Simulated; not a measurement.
# Al15NP16, r2SCAN: a self-consistent calculation at fixed positions

Program: an electronic-structure code (development build), plane waves with its own PAW datasets. The cell is a crystal's, with a point defect. It was generated, and needn't be a real material.

## Input

Lengths are in Å, energies in eV and positions fractional. Keys for the starting density, mixing and convergence are left out.

```yaml
crystal:
  lattice:
    - [-2.868523, 5.501613, 8.190101]
    - [8.270912, 5.540674, -2.867627]
    - [-2.775436, 5.614916, -2.77454]
  atoms:
    - { symbol: Al, position: [0.002837, 0.039966, 0.997612] }
    - { symbol: Al, position: [0.488344, 0.493509, 0.028788] }
    - { symbol: Al, position: [0.739196, 0.742922, 0.560196] }
    - { symbol: Al, position: [0.988348, 0.484673, 0.483431] }
    - { symbol: Al, position: [0.142054, 0.893519, 0.477445] }
    - { symbol: Al, position: [0.236706, 0.255004, 0.490489] }
    - { symbol: Al, position: [0.384679, 0.106907, 0.997385] }
    - { symbol: Al, position: [0.496634, 0.99519, 0.552054] }
    - { symbol: Al, position: [0.640582, 0.364005, 0.520718] }
    - { symbol: Al, position: [0.737754, 0.238863, 0.974039] }
    - { symbol: Al, position: [0.893404, 0.622875, 0.01695] }
    - { symbol: "N", position: [0.122071, 0.362703, 0.044144] }
    - { symbol: Al, position: [0.251627, 0.73441, 0.98455] }
    - { symbol: Al, position: [0.378339, 0.603189, 0.505548] }
    - { symbol: Al, position: [0.612773, 0.837605, 0.993215] }
    - { symbol: Al, position: [0.881354, 0.14764, 0.510894] }
    - { symbol: P, position: [0.204523, 0.185058, 0.881023] }
    - { symbol: P, position: [0.6837, 0.67679, 0.908445] }
    - { symbol: P, position: [0.909747, 0.933529, 0.363835] }
    - { symbol: P, position: [0.169073, 0.655165, 0.367921] }
    - { symbol: P, position: [0.306376, 0.046555, 0.353786] }
    - { symbol: P, position: [0.441539, 0.44792, 0.3859] }
    - { symbol: P, position: [0.578017, 0.325524, 0.87152] }
    - { symbol: P, position: [0.671609, 0.203399, 0.410556] }
    - { symbol: P, position: [0.809427, 0.569059, 0.368718] }
    - { symbol: P, position: [0.942656, 0.427609, 0.893368] }
    - { symbol: P, position: [0.040955, 0.795824, 0.88017] }
    - { symbol: P, position: [0.290195, 0.588428, 0.884546] }
    - { symbol: P, position: [0.439229, 0.929029, 0.898438] }
    - { symbol: P, position: [0.566824, 0.805213, 0.347075] }
    - { symbol: P, position: [0.790286, 0.054973, 0.88721] }
    - { symbol: P, position: [0.079627, 0.310297, 0.343036] }
kpoints:
  mp_grid: { grid: [2, 2, 3], shift: [0.5, 0.0, 0.0] }
magnetization:
  spin_polarized: false
scf:
  occupations: { method: cold, width: 0.042 }
  lower_state_search: "off"
hamiltonian:
  pseudopotentials: { kind: paw }
  xc: r2scan
total_charge: -2
basis:
  ecutwfc: 500
```

## Result

- Free energy: -20630.3892 eV per cell, -644.6997 eV per atom (its zero depends on the PAW datasets)
- Energy extrapolated to zero smearing: -20630.3885 eV per cell
- Valence electrons: 132
- k-points at the start of the run: 6
- Spin: not polarised

Electrons near each atom are the smooth valence density's integral over a sphere (radii in Å: Al 1.40, N 1.02, P 1.39). The spheres may overlap, only waves up to 11 Å⁻¹ are summed, and the values aren't ionic charges.

| Atom | Electrons |
|---|---|
| Al 1 | 2.15 |
| Al 2 | 2.16 |
| Al 3 | 2.22 |
| Al 4 | 2.31 |
| Al 5 | 2.26 |
| Al 6 | 2.18 |
| Al 7 | 2.39 |
| Al 8 | 2.08 |
| Al 9 | 2.67 |
| Al 10 | 2.37 |
| Al 11 | 2.60 |
| N 12 | 4.48 |
| Al 13 | 2.78 |
| Al 14 | 2.33 |
| Al 15 | 2.65 |
| Al 16 | 2.13 |
| P 17 | 4.61 |
| P 18 | 5.00 |
| P 19 | 4.59 |
| P 20 | 4.65 |
| P 21 | 4.87 |
| P 22 | 4.87 |
| P 23 | 4.86 |
| P 24 | 4.83 |
| P 25 | 4.79 |
| P 26 | 4.39 |
| P 27 | 4.73 |
| P 28 | 4.78 |
| P 29 | 4.98 |
| P 30 | 4.60 |
| P 31 | 4.75 |
| P 32 | 4.99 |

Long-wave Fourier components of the smooth valence density, as its integral over the cell times exp(-iG·r), in electrons:

| h k l | d, Å | Re | Im |
|---|---|---|---|
| 0 1 0 | 9.841 | -4.08 | -1.44 |
| 1 0 0 | 9.755 | 1.03 | -0.85 |
| 1 -1 0 | 7.848 | -1.21 | 3.70 |
| 0 0 1 | 6.414 | 5.64 | -2.81 |
| 1 1 0 | 6.271 | -4.26 | -0.80 |
| 0 1 1 | 6.206 | -0.51 | 2.49 |
| 1 0 1 | 6.200 | -0.38 | -4.61 |
| 1 1 1 | 5.567 | -6.05 | 1.34 |
| 1 -1 1 | 4.974 | 1.09 | 1.04 |
| 1 -1 -1 | 4.958 | -2.92 | 6.15 |
| 0 2 0 | 4.920 | -1.16 | 0.82 |
| 2 0 0 | 4.878 | -1.60 | -5.23 |
| 1 -2 0 | 4.844 | -0.36 | -2.35 |
| 2 -1 0 | 4.813 | 3.30 | 3.31 |

This state isn't known to be the ground state.
